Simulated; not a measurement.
# Na2O4Rh2, PBE: a self-consistent calculation at fixed positions

Program: an electronic-structure code (development build), plane waves with its own PAW datasets. The cell is disordered. It was generated, and needn't be a real material.

## Input

Lengths are in Å, energies in eV and positions fractional. Keys for the starting density, mixing and convergence are left out.

```yaml
crystal:
  lattice:
    - [4.569603, -0.10191, -0.304667]
    - [-0.574885, 4.149419, -0.02593]
    - [0.681208, -0.317899, 5.126647]
  atoms:
    - { symbol: Na, position: [0.284658, 0.583538, 0.507368] }
    - { symbol: Na, position: [0.630412, 0.995424, 0.139245] }
    - { symbol: O, position: [0.757022, 0.490264, 0.541638] }
    - { symbol: O, position: [0.333172, 0.146982, 0.810254] }
    - { symbol: O, position: [0.465366, 0.458468, 0.084467] }
    - { symbol: O, position: [0.700051, 0.377074, 0.841139] }
    - { symbol: Rh, position: [0.079225, 0.642812, 0.017343] }
    - { symbol: Rh, position: [0.876529, 0.001425, 0.609639] }
kpoints:
  mp_grid: { grid: [4, 5, 4], shift: [0.5, 0.0, 0.0] }
magnetization:
  spin_polarized: false
scf:
  occupations: { method: fermi_dirac }
  lower_state_search: "off"
hamiltonian:
  pseudopotentials: { kind: paw }
  xc: pbe
basis:
  ecutwfc: 420
```

## Result

- Free energy: -18034.5177 eV per cell, -2254.3147 eV per atom (its zero depends on the PAW datasets)
- Energy extrapolated to zero smearing: -18034.4066 eV per cell
- Valence electrons: 76
- k-points at the start of the run: 40
- Spin: not polarised

Electrons near each atom are the smooth valence density's integral over a sphere (radii in Å: Na 1.40, O 0.95, Rh 1.40). The spheres may overlap, only waves up to 11 Å⁻¹ are summed, and the values aren't ionic charges.

| Atom | Electrons |
|---|---|
| Na 1 | 8.57 |
| Na 2 | 8.63 |
| O 3 | 5.52 |
| O 4 | 5.41 |
| O 5 | 5.55 |
| O 6 | 5.56 |
| Rh 7 | 16.05 |
| Rh 8 | 16.10 |

Long-wave Fourier components of the smooth valence density, as the integral over the cell of the density times exp(-iG·r), in electrons:

| h k l | d, Å | Re | Im |
|---|---|---|---|
| 0 0 1 | 5.155 | 4.67 | 9.96 |
| 1 0 0 | 4.516 | 5.85 | 5.51 |
| 0 1 0 | 4.124 | -4.50 | 4.96 |
| 1 0 1 | 3.492 | -6.73 | 0.37 |
| 0 1 -1 | 3.346 | -12.3 | -1.69 |
| 1 0 -1 | 3.309 | -0.50 | -12.8 |
| 1 -1 0 | 3.309 | -5.06 | 2.32 |
| 0 1 1 | 3.108 | 1.10 | 5.02 |
| 1 -1 1 | 2.921 | -6.34 | -5.68 |
| 1 1 0 | 2.836 | 8.65 | 21.9 |
| 1 -1 -1 | 2.666 | -17.2 | -17.6 |
| 0 0 2 | 2.578 | 16.7 | -17.0 |
| 1 1 -1 | 2.504 | -14.2 | 1.01 |
| 1 1 1 | 2.466 | -6.34 | 11.4 |

This state isn't known to be the ground state.
